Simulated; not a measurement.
# Cu2ZnSnS4, RPBE: a self-consistent calculation at fixed positions

Program: an electronic-structure code (development build), plane waves with its own PAW datasets. The cell matches entry 4328658 of the Crystallography Open Database, at 0.988 times its volume per atom.

## Input

Lengths are in Å, energies in eV and positions fractional. Keys for the starting density, mixing and convergence are left out.

```yaml
crystal:
  lattice:
    - [0.0, 5.411672, 0.0]
    - [5.411672, 0.0, 0.0]
    - [2.705836, 2.705836, -5.402311]
  atoms:
    - { symbol: Cu, position: [0.0, 0.0, 0.0] }
    - { symbol: Cu, position: [0.75, 0.25, 0.5] }
    - { symbol: Zn, position: [0.25, 0.75, 0.5] }
    - { symbol: Sn, position: [0.5, 0.5, 0.0] }
    - { symbol: S, position: [0.37161, 0.88441, 0.74358] }
    - { symbol: S, position: [0.11559, 0.11519, 0.25642] }
    - { symbol: S, position: [0.88481, 0.37201, 0.74358] }
    - { symbol: S, position: [0.62799, 0.62839, 0.25642] }
kpoints:
  mp_grid: { grid: [4, 4, 4], shift: [0.0, 0.0, 0.5] }
magnetization:
  spin_polarized: false
scf:
  occupations: { method: fermi_dirac }
  lower_state_search: "off"
hamiltonian:
  pseudopotentials: { kind: paw }
  xc: rpbe
basis:
  ecutwfc: 420
```

## Result

- Free energy: -26243.5544 eV per cell, -3280.4443 eV per atom (its zero depends on the PAW datasets)
- Energy extrapolated to zero smearing: -26243.5535 eV per cell
- Valence electrons: 88
- k-points at the start of the run: 12
- Spin: not polarised

Electrons near each atom are the smooth valence density's integral over a sphere (radii in Å: Cu 1.40, Zn 1.40, Sn 1.40, S 1.32). The spheres may overlap, only waves up to 11 Å⁻¹ are summed, and the values aren't ionic charges.

| Atom | Electrons |
|---|---|
| Cu 1 | 18.71 |
| Cu 2 | 18.71 |
| Zn 3 | 11.52 |
| Sn 4 | 12.42 |
| S 5 | 5.49 |
| S 6 | 5.49 |
| S 7 | 5.49 |
| S 8 | 5.49 |

Long-wave Fourier components of the smooth valence density, as its integral over the cell times exp(-iG·r), in electrons:

| h k l | d, Å | Re | Im |
|---|---|---|---|
| 0 0 1 | 5.402 | 0.14 | 0.00 |
| 0 1 0 | 4.839 | 6.59 | -6.77 |
| 0 1 1 | 4.839 | 6.59 | 6.77 |
| 1 0 0 | 4.839 | 6.59 | 6.77 |
| 1 0 1 | 4.839 | 6.59 | -6.77 |
| 1 1 1 | 3.827 | 0.18 | 0.00 |
| 1 -1 0 | 3.827 | 0.18 | 0.00 |
| 1 1 0 | 3.123 | 46.6 | -11.3 |
| 1 1 2 | 3.123 | 46.6 | 11.3 |
| 1 -1 1 | 3.123 | 46.6 | -11.3 |
| 1 -1 -1 | 3.123 | 46.6 | 11.3 |
| 0 1 2 | 2.998 | 6.26 | -6.21 |
| 0 1 -1 | 2.998 | 6.26 | 6.21 |
| 1 0 2 | 2.998 | 6.26 | 6.21 |

This state isn't known to be the ground state.
